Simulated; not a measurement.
# Hg2La2Cs2Se5, PBE: a self-consistent calculation at fixed positions

Program: an electronic-structure code (development build), plane waves with its own PAW datasets. The cell is a crystal's, with a point defect. It was generated, and needn't be a real material.

## Input

Lengths are in Å, energies in eV and positions fractional. Keys for the starting density, mixing and convergence are left out.

```yaml
crystal:
  lattice:
    - [4.354131, -0.058754, -0.000213]
    - [2.282069, -8.005366, -0.054398]
    - [0.000553, -0.078739, -11.265914]
  atoms:
    - { symbol: Hg, position: [0.494363, 0.057106, 0.769515] }
    - { symbol: Hg, position: [0.557579, 0.928976, 0.244247] }
    - { symbol: La, position: [0.993706, 0.009109, 0.995993] }
    - { symbol: La, position: [0.935874, 0.017586, 0.506249] }
    - { symbol: Cs, position: [0.701632, 0.532423, 0.72448] }
    - { symbol: Cs, position: [0.282289, 0.484593, 0.247831] }
    - { symbol: Se, position: [0.372763, 0.256817, 0.942696] }
    - { symbol: Se, position: [0.607686, 0.749635, 0.060081] }
    - { symbol: Se, position: [0.34543, 0.28301, 0.570723] }
    - { symbol: Se, position: [0.050674, 0.870503, 0.756055] }
    - { symbol: Se, position: [0.938491, 0.126917, 0.234102] }
kpoints:
  mp_grid: { grid: [4, 3, 2], shift: [0.0, 0.5, 0.0] }
magnetization:
  spin_polarized: false
scf:
  occupations: { method: fermi_dirac }
  lower_state_search: "off"
hamiltonian:
  pseudopotentials: { kind: paw }
  xc: pbe
basis:
  ecutwfc: 420
```

## Result

- Free energy: -78825.7908 eV per cell, -7165.9810 eV per atom (its zero depends on the PAW datasets)
- Energy extrapolated to zero smearing: -78825.7517 eV per cell
- Valence electrons: 160
- k-points at the start of the run: 14
- Spin: not polarised

Electrons near each atom are the smooth valence density's integral over a sphere (radii in Å: Hg 1.40, La 1.40, Cs 1.40, Se 1.40). The spheres may overlap, only waves up to 11 Å⁻¹ are summed, and the values aren't ionic charges.

| Atom | Electrons |
|---|---|
| Hg 1 | 18.71 |
| Hg 2 | 18.67 |
| La 3 | 8.23 |
| La 4 | 8.10 |
| Cs 5 | 6.69 |
| Cs 6 | 6.68 |
| Se 7 | 15.07 |
| Se 8 | 15.07 |
| Se 9 | 14.99 |
| Se 10 | 15.16 |
| Se 11 | 15.10 |

Long-wave Fourier components of the smooth valence density, as its integral over the cell times exp(-iG·r), in electrons:

| h k l | d, Å | Re | Im |
|---|---|---|---|
| 0 0 1 | 11.265 | 19.1 | 6.80 |
| 0 1 0 | 7.973 | 54.8 | -13.9 |
| 0 1 1 | 6.551 | 14.9 | 11.5 |
| 0 1 -1 | 6.466 | -0.58 | 12.6 |
| 0 0 2 | 5.633 | -28.6 | -12.6 |
| 0 1 2 | 4.631 | -18.5 | -7.15 |
| 0 1 -2 | 4.571 | -33.2 | -17.0 |
| 1 1 0 | 4.228 | -19.8 | 14.9 |
| 1 0 0 | 4.171 | -22.8 | -3.52 |
| 0 2 0 | 3.987 | 2.96 | 5.13 |
| 1 1 1 | 3.963 | -26.9 | -12.7 |
| 1 1 -1 | 3.954 | 11.0 | -6.45 |
| 1 0 -1 | 3.917 | -27.1 | 9.00 |
| 1 0 1 | 3.907 | 5.50 | 2.91 |

This state isn't known to be the ground state.
